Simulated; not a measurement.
# Nd, r2SCAN: a self-consistent calculation at fixed positions

Program: an electronic-structure code (development build), plane waves with its own PAW datasets. The cell is a known structure type with other elements put in, at an estimated volume. It was generated, and needn't be a real material.

## Input

Lengths are in Å, energies in eV and positions fractional. Keys for the starting density, mixing and convergence are left out.

```yaml
crystal:
  lattice:
    - [0.0, 2.904239, 2.904239]
    - [2.904239, 0.0, 2.904239]
    - [2.904239, 2.904239, 0.0]
  atoms:
    - { symbol: Nd, position: [0.0, 0.0, 0.0] }
kpoints:
  mp_grid: { grid: [5, 5, 5], shift: [0.0, 0.0, 0.0] }
magnetization:
  spin_polarized: false
scf:
  occupations: { method: fermi_dirac, width: 0.1247 }
  lower_state_search: standard
hamiltonian:
  pseudopotentials: { kind: paw }
  xc: r2scan
basis:
  ecutwfc: 500
```

## Result

- Free energy: -7342.0195 eV per cell, -7342.0195 eV per atom (its zero depends on the PAW datasets)
- Energy extrapolated to zero smearing: -7341.7612 eV per cell
- Valence electrons: 14
- k-points at the start of the run: 63 (the crystal's symmetry wasn't imposed)
- Spin: not polarised

Electrons near each atom are the smooth valence density's integral over a sphere (radii in Å: Nd 1.40). The spheres may overlap, only waves up to 11 Å⁻¹ are summed, and the values aren't ionic charges.

| Atom | Electrons |
|---|---|
| Nd 1 | 11.41 |

Long-wave Fourier components of the smooth valence density, as its integral over the cell times exp(-iG·r), in electrons:

| h k l | d, Å | Re | Im |
|---|---|---|---|
| 0 0 1 | 3.353 | 7.34 | 0.00 |
| 0 1 0 | 3.353 | 7.36 | 0.00 |
| 1 0 0 | 3.353 | 7.34 | 0.00 |
| 1 1 1 | 3.353 | 7.34 | 0.00 |
| 0 1 1 | 2.904 | 6.31 | 0.00 |
| 1 0 1 | 2.904 | 6.31 | 0.00 |
| 1 1 0 | 2.904 | 6.31 | 0.00 |
| 0 1 -1 | 2.054 | 3.54 | 0.00 |
| 1 0 -1 | 2.054 | 3.53 | 0.00 |
| 1 1 2 | 2.054 | 3.53 | 0.00 |
| 1 2 1 | 2.054 | 3.54 | 0.00 |
| 1 -1 0 | 2.054 | 3.54 | 0.00 |
| 2 1 1 | 2.054 | 3.53 | 0.00 |
| 0 1 2 | 1.751 | 2.18 | 0.00 |

This state isn't known to be the ground state.
